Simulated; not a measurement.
# O3VCu, PBE0: a self-consistent calculation at fixed positions

Program: an electronic-structure code (development build), plane waves with its own PAW datasets. The cell is strained, with displaced atoms. It was generated, and needn't be a real material.

## Input

Lengths are in Å, energies in eV and positions fractional. Keys for the starting density, mixing and convergence are left out.

```yaml
crystal:
  lattice:
    - [5.103054, 0.000322, -0.000217]
    - [2.440665, 4.854465, -0.045359]
    - [-2.473473, 1.108409, 4.238542]
  atoms:
    - { symbol: O, position: [0.351664, 0.19826, 0.94312] }
    - { symbol: V, position: [0.28196, 0.91174, 0.905635] }
    - { symbol: O, position: [0.963471, 0.77075, 0.546962] }
    - { symbol: O, position: [0.33655, 0.763411, 0.240166] }
    - { symbol: Cu, position: [0.184771, 0.429503, 0.38919] }
kpoints:
  mp_grid: { grid: [3, 2, 3], shift: [0, 0, 0] }
magnetization:
  spin_polarized: false
scf:
  occupations: { method: gaussian, width: 0.0193 }
hamiltonian:
  pseudopotentials: { kind: paw }
  xc: pbe0
basis:
  ecutwfc: 420
```

## Result

The hybrid ran on the mesh above. Its free energy and density were then corrected to a 5×4×4 mesh, by adding the change that a PBE run showed between the two meshes.

- Free energy: -11231.7436 eV per cell, -2246.3487 eV per atom (its zero depends on the PAW datasets)
- Valence electrons: 50
- k-points at the start of the run: 10
- Spin: not polarised

Electrons near each atom are the smooth valence density's integral over a sphere (radii in Å: O 0.95, V 1.40, Cu 1.40). The spheres may overlap, only waves up to 11 Å⁻¹ are summed, and the values aren't ionic charges.

| Atom | Electrons |
|---|---|
| O 1 | 5.57 |
| V 2 | 12.90 |
| O 3 | 5.46 |
| O 4 | 5.56 |
| Cu 5 | 17.95 |

Long-wave Fourier components of the smooth valence density, as its integral over the cell times exp(-iG·r), in electrons:

| h k l | d, Å | Re | Im |
|---|---|---|---|
| 0 1 0 | 4.708 | -3.52 | 3.96 |
| 0 0 1 | 4.249 | -4.34 | -6.96 |
| 1 0 -1 | 4.173 | -7.08 | 0.14 |
| 1 1 0 | 4.169 | -10.2 | 5.63 |
| 1 0 0 | 3.852 | 3.94 | -31.1 |
| 1 1 -1 | 3.728 | 1.57 | -22.0 |
| 0 1 1 | 3.624 | 16.3 | 13.7 |
| 0 1 -1 | 2.829 | 17.9 | -11.7 |
| 1 -1 -1 | 2.741 | -20.6 | -16.6 |
| 1 2 0 | 2.693 | 17.6 | -0.93 |
| 2 1 -1 | 2.550 | -10.8 | -10.1 |
| 1 1 1 | 2.549 | 12.5 | -11.9 |
| 1 0 -2 | 2.514 | -16.8 | -3.87 |
| 1 -1 0 | 2.443 | -4.41 | 3.02 |

This state isn't known to be the ground state.
